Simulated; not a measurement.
# AlLu3N, r2SCAN: a self-consistent calculation at fixed positions

Program: an electronic-structure code (development build), plane waves with its own PAW datasets. The cell is a known structure type with other elements put in, at an estimated volume. It was generated, and needn't be a real material.

## Input

Lengths are in Å, energies in eV and positions fractional. Keys for the starting density, mixing and convergence are left out.

```yaml
crystal:
  lattice:
    - [4.568502, 0.0, 0.0]
    - [0.0, 4.568502, 0.0]
    - [0.0, 0.0, 4.568502]
  atoms:
    - { symbol: Al, position: [0.0, 0.0, 0.0] }
    - { symbol: Lu, position: [0.5, 0.5, 0.0] }
    - { symbol: Lu, position: [0.0, 0.5, 0.5] }
    - { symbol: Lu, position: [0.5, 0.0, 0.5] }
    - { symbol: "N", position: [0.5, 0.5, 0.5] }
kpoints:
  mp_grid: { grid: [4, 4, 4], shift: [0.0, 0.0, 0.0] }
magnetization:
  spin_polarized: false
scf:
  occupations: { method: fermi_dirac }
  lower_state_search: "off"
hamiltonian:
  pseudopotentials: { kind: paw }
  xc: r2scan
basis:
  ecutwfc: 500
```

## Result

- Free energy: -45161.6862 eV per cell, -9032.3372 eV per atom (its zero depends on the PAW datasets)
- Energy extrapolated to zero smearing: -45161.6592 eV per cell
- Valence electrons: 83
- k-points at the start of the run: 10
- Spin: not polarised

Electrons near each atom are the smooth valence density's integral over a sphere (radii in Å: Al 1.40, Lu 1.40, N 1.02). The spheres may overlap, only waves up to 11 Å⁻¹ are summed, and the values aren't ionic charges.

| Atom | Electrons |
|---|---|
| Al 1 | 2.05 |
| Lu 2 | 23.08 |
| Lu 3 | 23.08 |
| Lu 4 | 23.08 |
| N 5 | 5.05 |

Long-wave Fourier components of the smooth valence density, as its integral over the cell times exp(-iG·r), in electrons:

| h k l | d, Å | Re | Im |
|---|---|---|---|
| 0 0 1 | 4.569 | -23.5 | 0.00 |
| 0 1 0 | 4.569 | -23.5 | 0.00 |
| 1 0 0 | 4.569 | -23.5 | 0.00 |
| 0 1 1 | 3.230 | -13.5 | 0.00 |
| 0 1 -1 | 3.230 | -13.5 | 0.00 |
| 1 0 1 | 3.230 | -13.5 | 0.00 |
| 1 0 -1 | 3.230 | -13.5 | 0.00 |
| 1 1 0 | 3.230 | -13.5 | 0.00 |
| 1 -1 0 | 3.230 | -13.5 | 0.00 |
| 1 1 1 | 2.638 | 44.5 | 0.00 |
| 1 1 -1 | 2.638 | 44.5 | 0.00 |
| 1 -1 1 | 2.638 | 44.5 | 0.00 |
| 1 -1 -1 | 2.638 | 44.5 | 0.00 |
| 0 0 2 | 2.284 | 45.3 | 0.00 |

This state isn't known to be the ground state.
